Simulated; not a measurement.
# H2Cr, PBE +U with spin-orbit coupling: a self-consistent calculation at fixed positions

Program: an electronic-structure code (development build), plane waves with its own PAW datasets. The cell matches entry 4124683 of the Crystallography Open Database, at 1.017 times its volume per atom.

## Input

Lengths are in Å, energies in eV and positions fractional. Keys for the starting density, mixing and convergence are left out.

```yaml
crystal:
  lattice:
    - [0.0, 1.941026, 1.941026]
    - [1.941026, 0.0, 1.941026]
    - [1.941026, 1.941026, 0.0]
  atoms:
    - { symbol: H, position: [0.25, 0.25, 0.25] }
    - { symbol: H, position: [0.75, 0.75, 0.75] }
    - { symbol: Cr, position: [0.0, 0.0, 0.0], spin: 3, spin_axis: [0.70711, 0.70711, 0.0] }
kpoints:
  mp_grid: { grid: [8, 8, 8], shift: [0.0, 0.0, 0.0] }
magnetization:
  noncollinear: true
  spin_orbit: true
scf:
  occupations: { method: fermi_dirac, width: 0.0315 }
hamiltonian:
  pseudopotentials: { kind: paw_fr }
  xc: pbe
  hubbard:
    projectors: all-electron-ortho-atomic
    sites: [{ species: Cr, l: d, u: 2.56, j: 0.51 }]
basis:
  ecutwfc: 420
```

## Result

- Free energy: -3406.9251 eV per cell, -1135.6417 eV per atom (its zero depends on the PAW datasets)
- Energy extrapolated to zero smearing: -3406.9239 eV per cell
- Valence electrons: 16
- k-points at the start of the run: 95
- Spin: spinor wavefunctions
- Total spin moment of the cell: about (0.4, 0.4, 0.0) μB

Electrons near each atom are the smooth valence density's integral over a sphere (radii in Å: H 0.66, Cr 1.40). The spheres may overlap, only waves up to 11 Å⁻¹ are summed, and the values aren't ionic charges. The spin moments are the program's own, under a smooth weight round each atom that overlaps its neighbours', so an atom can show some of a neighbour's spin and they needn't add up to the total.

| Atom | Electrons | Spin moment (x, y, z), μB |
|---|---|---|
| H 1 | 0.86 | 0.20, 0.20, 0.00 |
| H 2 | 0.86 | 0.20, 0.20, 0.00 |
| Cr 3 | 14.63 | 0.38, 0.38, 0.00 |

Eigenvalues of the Hubbard occupation matrices (spin and orbital together):

- Cr 3 3d: 0.34 0.34 0.38 0.38 0.39 0.58 0.58 0.58 0.93 0.93

Long-wave Fourier components of the smooth valence density, as its integral over the cell times exp(-iG·r), in electrons:

| h k l | d, Å | Re | Im |
|---|---|---|---|
| 0 1 0 | 2.241 | 7.43 | 0.00 |
| 1 0 0 | 2.241 | 7.43 | 0.00 |
| 0 0 1 | 2.241 | 7.43 | 0.00 |
| 1 1 1 | 2.241 | 7.43 | 0.00 |
| 0 1 1 | 1.941 | 5.54 | 0.00 |
| 1 0 1 | 1.941 | 5.54 | 0.00 |
| 1 1 0 | 1.941 | 5.54 | 0.00 |
| 0 1 -1 | 1.373 | 4.28 | 0.00 |
| 1 0 -1 | 1.373 | 4.28 | 0.00 |
| 1 1 2 | 1.373 | 4.28 | 0.00 |
| 1 2 1 | 1.373 | 4.28 | 0.00 |
| 1 -1 0 | 1.373 | 4.28 | 0.00 |
| 2 1 1 | 1.373 | 4.28 | 0.00 |
| 0 1 2 | 1.171 | 2.65 | 0.00 |

This state isn't known to be the ground state.
